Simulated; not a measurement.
# Sr4Sn2S8, r2SCAN: a self-consistent calculation at fixed positions

Program: an electronic-structure code (development build), plane waves with its own PAW datasets. The cell is a slab in vacuum. It was generated, and needn't be a real material.

## Input

Lengths are in Å, energies in eV and positions fractional. Keys for the starting density, mixing and convergence are left out.

```yaml
crystal:
  lattice:
    - [10.257247, 0.0, 0.0]
    - [0.315985, -6.654724, 0.0]
    - [0.0, 0.0, 14.84101]
  atoms:
    - { symbol: Sr, position: [0.994873, 0.074961, 0.17703] }
    - { symbol: Sr, position: [0.535519, 0.032267, 0.19358] }
    - { symbol: Sr, position: [0.756275, 0.606986, 0.273312] }
    - { symbol: Sr, position: [0.269475, 0.425855, 0.032252] }
    - { symbol: Sn, position: [0.736386, 0.331735, 0.066288] }
    - { symbol: Sn, position: [0.230089, 0.64253, 0.284378] }
    - { symbol: S, position: [0.95839, 0.532913, 0.129871] }
    - { symbol: S, position: [0.013367, 0.835842, 0.35207] }
    - { symbol: S, position: [0.554256, 0.533998, 0.155262] }
    - { symbol: S, position: [0.409148, 0.795528, 0.336705] }
    - { symbol: S, position: [0.726912, 0.150217, 0.315541] }
    - { symbol: S, position: [0.217928, 0.324188, 0.231748] }
    - { symbol: S, position: [0.723232, 0.029847, 0.080586] }
    - { symbol: S, position: [0.250549, 0.813146, 0.132606] }
kpoints:
  mp_grid: { grid: [2, 3, 1], shift: [0.0, 0.5, 0.0] }
magnetization:
  spin_polarized: false
scf:
  occupations: { method: fermi_dirac }
  lower_state_search: "off"
hamiltonian:
  pseudopotentials: { kind: paw }
  xc: r2scan
basis:
  ecutwfc: 500
```

## Result

- Free energy: -33555.7243 eV per cell, -2396.8374 eV per atom (its zero depends on the PAW datasets)
- Energy extrapolated to zero smearing: -33555.6031 eV per cell
- Valence electrons: 116
- k-points at the start of the run: 4
- Spin: not polarised

Electrons near each atom are the smooth valence density's integral over a sphere (radii in Å: Sr 1.40, Sn 1.40, S 1.32). The spheres may overlap, only waves up to 11 Å⁻¹ are summed, and the values aren't ionic charges.

| Atom | Electrons |
|---|---|
| Sr 1 | 7.96 |
| Sr 2 | 8.09 |
| Sr 3 | 7.97 |
| Sr 4 | 7.91 |
| Sn 5 | 12.52 |
| Sn 6 | 12.36 |
| S 7 | 5.13 |
| S 8 | 5.10 |
| S 9 | 5.23 |
| S 10 | 5.32 |
| S 11 | 5.17 |
| S 12 | 5.39 |
| S 13 | 5.73 |
| S 14 | 5.30 |

Long-wave Fourier components of the smooth valence density, as the integral over the cell of the density times exp(-iG·r), in electrons:

| h k l | d, Å | Re | Im |
|---|---|---|---|
| 0 0 1 | 14.841 | 32.6 | -85.0 |
| 1 0 0 | 10.246 | 0.42 | 2.53 |
| 1 0 1 | 8.432 | -2.67 | 6.87 |
| 1 0 -1 | 8.432 | -1.31 | 8.80 |
| 0 0 2 | 7.420 | -27.6 | -24.9 |
| 0 1 0 | 6.655 | -9.80 | 1.84 |
| 0 1 1 | 6.072 | -0.19 | -13.9 |
| 0 1 -1 | 6.072 | -16.4 | -21.2 |
| 1 0 2 | 6.010 | 8.39 | 9.16 |
| 1 0 -2 | 6.010 | -10.4 | 6.76 |
| 1 1 0 | 5.706 | 18.4 | 8.74 |
| 1 -1 0 | 5.464 | -19.7 | 7.10 |
| 1 1 1 | 5.326 | 8.66 | -10.5 |
| 1 1 -1 | 5.326 | 0.28 | 12.7 |

This state isn't known to be the ground state.
